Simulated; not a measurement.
# S4Sm2, PBE0: a self-consistent calculation at fixed positions

Program: an electronic-structure code (development build), plane waves with its own PAW datasets. The cell is a known structure type with other elements put in, at an estimated volume. It was generated, and needn't be a real material. It carries a charge of +1 e.

## Input

Lengths are in Å, energies in eV and positions fractional. Keys for the starting density, mixing and convergence are left out.

```yaml
crystal:
  lattice:
    - [3.996415, 0.0, 0.0]
    - [0.0, 3.996415, 0.0]
    - [0.0, 0.0, 8.153664]
  atoms:
    - { symbol: S, position: [0.0, 0.0, 0.0] }
    - { symbol: S, position: [0.5, 0.5, 0.0] }
    - { symbol: S, position: [0.5, 0.0, 0.63] }
    - { symbol: S, position: [0.0, 0.5, 0.37] }
    - { symbol: Sm, position: [0.5, 0.0, 0.27], spin: 5.0 }
    - { symbol: Sm, position: [0.0, 0.5, 0.73], spin: 5.0 }
kpoints:
  mp_grid: { grid: [3, 3, 1], shift: [0, 0, 0] }
magnetization:
  spin_polarized: true
scf:
  occupations: { method: methfessel_paxton, width: 0.0394 }
hamiltonian:
  pseudopotentials: { kind: paw }
  xc: pbe0
total_charge: 1
basis:
  ecutwfc: 420
```

## Result

The hybrid ran on the mesh above. Its free energy and density were then corrected to a 5×5×3 mesh, by adding the change that a PBE run showed between the two meshes.

- Free energy: -20119.7706 eV per cell, -3353.2951 eV per atom (its zero depends on the PAW datasets)
- Valence electrons: 55
- Spin: collinear
- Total spin moment of the cell: about 9.5 μB

Electrons near each atom are the smooth valence density's integral over a sphere (radii in Å: S 1.32, Sm 1.40). The spheres may overlap, only waves up to 11 Å⁻¹ are summed, and the values aren't ionic charges. The spin moments are the program's own, from other spheres that don't overlap.

| Atom | Electrons | Spin moment, μB |
|---|---|---|
| S 1 | 5.04 | -0.13 |
| S 2 | 5.04 | -0.13 |
| S 3 | 5.25 | -0.20 |
| S 4 | 5.25 | -0.20 |
| Sm 5 | 13.38 | 5.03 |
| Sm 6 | 13.38 | 5.03 |

Long-wave Fourier components of the smooth valence density, as the integral over the cell of the density times exp(-iG·r), in electrons:

| h k l | d, Å | Re | Im |
|---|---|---|---|
| 0 0 1 | 8.154 | -0.35 | 0.00 |
| 0 0 2 | 4.077 | -14.1 | 0.00 |
| 0 1 1 | 3.588 | 0.00 | -14.7 |
| 0 1 -1 | 3.588 | 0.00 | 14.7 |
| 1 0 1 | 3.588 | 0.00 | 14.7 |
| 1 0 -1 | 3.588 | 0.00 | -14.7 |
| 0 1 2 | 2.854 | 0.00 | -0.80 |
| 0 1 -2 | 2.854 | 0.00 | 0.79 |
| 1 0 2 | 2.854 | 0.00 | 0.82 |
| 1 0 -2 | 2.854 | 0.00 | -0.77 |
| 1 1 0 | 2.826 | -16.2 | 0.00 |
| 1 -1 0 | 2.826 | -16.1 | 0.00 |
| 0 0 3 | 2.718 | 12.9 | 0.00 |
| 1 1 1 | 2.670 | 8.80 | 0.00 |

A later search on this cell and these settings reached a state 5.2 meV per atom lower, so the state above isn't the ground state. The atoms' spin moments are those before the correction to the finer mesh. A hybrid can settle in a wrong state on a partly filled d or f shell, so these values are doubtful.
